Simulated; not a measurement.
# As8Sr6, LDA: a self-consistent calculation at fixed positions

Program: an electronic-structure code (development build), plane waves with its own PAW datasets. The cell is a slab in vacuum. It was generated, and needn't be a real material.

## Input

Lengths are in Å, energies in eV and positions fractional. Keys for the starting density, mixing and convergence are left out.

```yaml
crystal:
  lattice:
    - [12.77324, 0.0, 0.0]
    - [2.006117, -7.703663, 0.0]
    - [0.0, 0.0, 19.21412079]
  atoms:
    - { symbol: As, position: [0.19401, 0.289146, 0.5363216] }
    - { symbol: As, position: [0.261922, 0.955185, 0.57756498] }
    - { symbol: As, position: [0.506335, 0.362129, 0.40444766] }
    - { symbol: As, position: [0.81323, 0.824169, 0.59555234] }
    - { symbol: As, position: [0.095874, 0.874758, 0.59122295] }
    - { symbol: As, position: [0.167516, 0.357895, 0.42057016] }
    - { symbol: As, position: [0.597734, 0.959295, 0.55640736] }
    - { symbol: As, position: [0.872121, 0.225092, 0.53602647] }
    - { symbol: Sr, position: [0.078256, 0.032292, 0.43716058] }
    - { symbol: Sr, position: [0.654193, 0.607077, 0.50412023] }
    - { symbol: Sr, position: [0.30581, 0.576837, 0.48720987] }
    - { symbol: Sr, position: [0.970525, 0.557172, 0.5136661] }
    - { symbol: Sr, position: [0.739212, 0.013751, 0.43019216] }
    - { symbol: Sr, position: [0.374746, 0.075026, 0.43853357] }
kpoints:
  mp_grid: { grid: [2, 3, 1], shift: [0.0, 0.5, 0.0] }
magnetization:
  spin_polarized: false
scf:
  occupations: { method: fermi_dirac }
hamiltonian:
  pseudopotentials: { kind: paw }
  xc: lda
basis:
  ecutwfc: 420
efield:
  axis: 3
  dipole_correction: true
```

## Result

- Free energy: -58854.2047 eV per cell, -4203.8718 eV per atom (its zero depends on the PAW datasets)
- Energy extrapolated to zero smearing: -58853.9427 eV per cell
- Valence electrons: 180
- k-points at the start of the run: 4
- Spin: not polarised

Electrons near each atom are the smooth valence density's integral over a sphere (radii in Å: As 1.40, Sr 1.40). The spheres may overlap, only waves up to 11 Å⁻¹ are summed, and the values aren't ionic charges.

| Atom | Electrons |
|---|---|
| As 1 | 14.11 |
| As 2 | 13.91 |
| As 3 | 13.79 |
| As 4 | 13.70 |
| As 5 | 13.83 |
| As 6 | 14.17 |
| As 7 | 13.80 |
| As 8 | 13.71 |
| Sr 9 | 8.02 |
| Sr 10 | 7.99 |
| Sr 11 | 8.02 |
| Sr 12 | 8.03 |
| Sr 13 | 7.98 |
| Sr 14 | 8.02 |

Long-wave Fourier components of the smooth valence density, as the integral over the cell of the density times exp(-iG·r), in electrons:

| h k l | d, Å | Re | Im |
|---|---|---|---|
| 0 0 1 | 19.214 | -162 | 8.71 |
| 1 0 0 | 12.361 | 14.0 | -17.3 |
| 1 0 1 | 10.396 | -18.7 | 29.3 |
| 1 0 -1 | 10.396 | -7.51 | 1.64 |
| 0 0 2 | 9.607 | 114 | -15.9 |
| 0 1 0 | 7.704 | 26.1 | -13.9 |
| 1 0 2 | 7.585 | 19.9 | -32.4 |
| 1 0 -2 | 7.585 | 1.05 | 11.6 |
| 1 1 0 | 7.433 | -16.4 | 6.78 |
| 0 1 1 | 7.150 | -44.8 | 33.4 |
| 0 1 -1 | 7.150 | 1.41 | -5.81 |
| 1 1 1 | 6.932 | 23.4 | -4.70 |
| 1 1 -1 | 6.932 | 8.78 | -2.67 |
| 0 0 3 | 6.405 | -54.2 | 20.4 |

This state isn't known to be the ground state.
